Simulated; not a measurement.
# Pt4Mg2Si2, PBE: a self-consistent calculation at fixed positions

Program: an electronic-structure code (development build), plane waves with its own PAW datasets. The cell is a known structure type with other elements put in, at an estimated volume. It was generated, and needn't be a real material.

## Input

Lengths are in Å, energies in eV and positions fractional. Keys for the starting density, mixing and convergence are left out.

```yaml
crystal:
  lattice:
    - [0.0, 5.535178, 0.0]
    - [5.535178, 0.0, 0.0]
    - [2.767589, 2.767589, -4.883554]
  atoms:
    - { symbol: Pt, position: [0.375, 0.395, 0.75] }
    - { symbol: Pt, position: [0.605, 0.125, 0.25] }
    - { symbol: Pt, position: [0.875, 0.855, 0.75] }
    - { symbol: Pt, position: [0.145, 0.625, 0.25] }
    - { symbol: Mg, position: [0.5, 0.5, 0.0] }
    - { symbol: Mg, position: [0.25, 0.75, 0.5] }
    - { symbol: Si, position: [0.0, 0.0, 0.0] }
    - { symbol: Si, position: [0.75, 0.25, 0.5] }
kpoints:
  mp_grid: { grid: [4, 4, 4], shift: [0.0, 0.0, 0.0] }
magnetization:
  spin_polarized: false
scf:
  occupations: { method: fermi_dirac }
  lower_state_search: "off"
hamiltonian:
  pseudopotentials: { kind: paw }
  xc: pbe
basis:
  ecutwfc: 420
```

## Result

- Free energy: -55208.9237 eV per cell, -6901.1155 eV per atom (its zero depends on the PAW datasets)
- Energy extrapolated to zero smearing: -55208.8698 eV per cell
- Valence electrons: 100
- k-points at the start of the run: 13
- Spin: not polarised

Electrons near each atom are the smooth valence density's integral over a sphere (radii in Å: Pt 1.40, Mg 1.40, Si 1.40). The spheres may overlap, only waves up to 11 Å⁻¹ are summed, and the values aren't ionic charges.

| Atom | Electrons |
|---|---|
| Pt 1 | 17.23 |
| Pt 2 | 17.23 |
| Pt 3 | 17.23 |
| Pt 4 | 17.23 |
| Mg 5 | 10.42 |
| Mg 6 | 10.42 |
| Si 7 | 3.66 |
| Si 8 | 3.66 |

Long-wave Fourier components of the smooth valence density, as its integral over the cell times exp(-iG·r), in electrons:

| h k l | d, Å | Re | Im |
|---|---|---|---|
| 0 1 0 | 4.816 | -8.69 | 8.69 |
| 1 0 0 | 4.816 | -8.69 | -8.69 |
| 0 1 1 | 4.816 | -8.69 | -8.69 |
| 1 0 1 | 4.816 | -8.69 | 8.69 |
| 1 1 0 | 3.054 | 16.5 | 43.9 |
| 1 1 2 | 3.054 | 16.5 | -43.9 |
| 1 -1 1 | 3.054 | 16.5 | 43.9 |
| 1 -1 -1 | 3.054 | 16.5 | -43.9 |
| 0 1 -1 | 2.806 | -4.36 | -4.36 |
| 1 0 -1 | 2.806 | -4.36 | 4.36 |
| 0 1 2 | 2.806 | -4.36 | 4.36 |
| 1 0 2 | 2.806 | -4.36 | -4.36 |
| 0 2 1 | 2.768 | -24.3 | 0.00 |
| 2 0 1 | 2.768 | -24.3 | 0.00 |

This state isn't known to be the ground state.
